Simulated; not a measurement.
# Ba2In4Ir2, PBEsol with spin-orbit coupling: a self-consistent calculation at fixed positions

Program: an electronic-structure code (development build), plane waves with its own PAW datasets. The cell matches entry 7222797 of the Crystallography Open Database, at 0.981 times its volume per atom.

## Input

Lengths are in Å, energies in eV and positions fractional. Keys for the starting density, mixing and convergence are left out.

```yaml
crystal:
  lattice:
    - [4.404432, 0.0, 0.0]
    - [2.202216, -5.719403, 0.0]
    - [0.0, 0.0, -8.008059]
  atoms:
    - { symbol: Ba, position: [0.05421, 0.89158, 0.75] }
    - { symbol: Ba, position: [0.94579, 0.10842, 0.25] }
    - { symbol: In, position: [0.33619, 0.32762, 0.94503] }
    - { symbol: In, position: [0.66381, 0.67238, 0.44503] }
    - { symbol: In, position: [0.66381, 0.67238, 0.05497] }
    - { symbol: In, position: [0.33619, 0.32762, 0.55497] }
    - { symbol: Ir, position: [0.78136, 0.43728, 0.75] }
    - { symbol: Ir, position: [0.21864, 0.56272, 0.25] }
kpoints:
  mp_grid: { grid: [5, 3, 3], shift: [0.0, 0.0, 0.0] }
magnetization:
  noncollinear: true
  spin_orbit: true
scf:
  occupations: { method: cold, width: 0.0901 }
hamiltonian:
  pseudopotentials: { kind: paw_fr }
  xc: pbesol
basis:
  ecutwfc: 420
```

## Result

- Free energy: -57507.3246 eV per cell, -7188.4156 eV per atom (its zero depends on the PAW datasets)
- Energy extrapolated to zero smearing: -57507.3269 eV per cell
- Valence electrons: 106
- k-points at the start of the run: 16
- Spin: spinor wavefunctions, with every site's spin moment under 0.01 μB

Electrons near each atom are the smooth valence density's integral over a sphere (radii in Å: Ba 1.40, In 1.40, Ir 1.40). The spheres may overlap, only waves up to 11 Å⁻¹ are summed, and the values aren't ionic charges.

| Atom | Electrons |
|---|---|
| Ba 1 | 7.42 |
| Ba 2 | 7.42 |
| In 3 | 11.58 |
| In 4 | 11.58 |
| In 5 | 11.58 |
| In 6 | 11.58 |
| Ir 7 | 15.96 |
| Ir 8 | 15.96 |

Long-wave Fourier components of the smooth valence density, as its integral over the cell times exp(-iG·r), in electrons:

| h k l | d, Å | Re | Im |
|---|---|---|---|
| 0 1 0 | 5.719 | -36.5 | 0.00 |
| 0 1 1 | 4.654 | 14.8 | 0.00 |
| 0 1 -1 | 4.654 | -14.8 | 0.00 |
| 1 0 0 | 4.110 | -4.47 | 0.00 |
| 1 1 0 | 4.110 | -4.47 | 0.00 |
| 0 0 2 | 4.004 | -6.82 | 0.00 |
| 1 0 1 | 3.657 | -9.87 | 0.00 |
| 1 0 -1 | 3.657 | 9.87 | 0.00 |
| 1 1 1 | 3.657 | 9.87 | 0.00 |
| 1 1 -1 | 3.657 | -9.87 | 0.00 |
| 0 1 2 | 3.280 | 2.15 | 0.00 |
| 0 1 -2 | 3.280 | 2.15 | 0.00 |
| 1 2 0 | 2.883 | 21.7 | 0.00 |
| 1 -1 0 | 2.883 | 21.6 | 0.00 |

This state isn't known to be the ground state.
